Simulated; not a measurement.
# Ag3S2IBeO4, r2SCAN: a self-consistent calculation at fixed positions

Program: an electronic-structure code (development build), plane waves with its own PAW datasets. The cell is a stack of two films. It was generated, and needn't be a real material.

## Input

Lengths are in Å, energies in eV and positions fractional. Keys for the starting density, mixing and convergence are left out.

```yaml
crystal:
  lattice:
    - [4.737422, -0.003639, -0.025829]
    - [0.003639, -4.766883, 0.028436]
    - [-0.049263, -0.054236, 8.993949]
  atoms:
    - { symbol: Ag, position: [0.347223, 0.830534, 0.458676] }
    - { symbol: Ag, position: [0.869858, 0.353273, 0.435795] }
    - { symbol: Ag, position: [0.335713, 0.326113, 0.167057] }
    - { symbol: S, position: [0.355775, 0.334234, 0.442931] }
    - { symbol: I, position: [0.863164, 0.84311, 0.148523] }
    - { symbol: S, position: [0.241727, 0.063676, 0.754846] }
    - { symbol: Be, position: [0.765819, 0.064252, 0.930813] }
    - { symbol: O, position: [0.102863, 0.293965, 0.660087] }
    - { symbol: O, position: [0.489946, 0.203185, 0.838927] }
    - { symbol: O, position: [0.377003, 0.83929, 0.655822] }
    - { symbol: O, position: [0.003733, 0.948283, 0.847139] }
kpoints:
  mp_grid: { grid: [4, 4, 2], shift: [0.5, 0.0, 0.0] }
magnetization:
  spin_polarized: false
scf:
  occupations: { method: fermi_dirac }
  lower_state_search: "off"
hamiltonian:
  pseudopotentials: { kind: paw }
  xc: r2scan
basis:
  ecutwfc: 500
```

## Result

- Free energy: -34513.9085 eV per cell, -3137.6280 eV per atom (its zero depends on the PAW datasets)
- Energy extrapolated to zero smearing: -34513.9051 eV per cell
- Valence electrons: 112
- k-points at the start of the run: 16
- Spin: not polarised

Electrons near each atom are the smooth valence density's integral over a sphere (radii in Å: Ag 1.40, S 1.32, I 1.40, Be 1.31, O 0.95). The spheres may overlap, only waves up to 11 Å⁻¹ are summed, and the values aren't ionic charges.

| Atom | Electrons |
|---|---|
| Ag 1 | 18.69 |
| Ag 2 | 18.13 |
| Ag 3 | 17.92 |
| S 4 | 5.64 |
| I 5 | 15.15 |
| S 6 | 9.15 |
| Be 7 | 3.54 |
| O 8 | 5.89 |
| O 9 | 5.90 |
| O 10 | 6.01 |
| O 11 | 6.05 |

Long-wave Fourier components of the smooth valence density, as its integral over the cell times exp(-iG·r), in electrons:

| h k l | d, Å | Re | Im |
|---|---|---|---|
| 0 0 1 | 8.993 | -19.1 | -16.6 |
| 0 1 0 | 4.767 | 8.58 | -11.3 |
| 1 0 0 | 4.737 | 0.43 | -18.6 |
| 0 0 2 | 4.497 | 4.04 | -3.33 |
| 0 1 1 | 4.233 | 6.84 | 12.2 |
| 1 0 -1 | 4.210 | -3.17 | 8.50 |
| 0 1 -1 | 4.191 | 8.49 | -13.3 |
| 1 0 1 | 4.173 | 7.98 | 7.78 |
| 1 1 0 | 3.363 | -3.54 | -4.01 |
| 1 -1 0 | 3.357 | 2.14 | -2.27 |
| 0 1 2 | 3.291 | 0.28 | 7.79 |
| 1 0 -2 | 3.279 | 7.30 | 3.74 |
| 0 1 -2 | 3.251 | -8.45 | 6.35 |
| 1 0 2 | 3.244 | -7.71 | 5.08 |

This state isn't known to be the ground state.
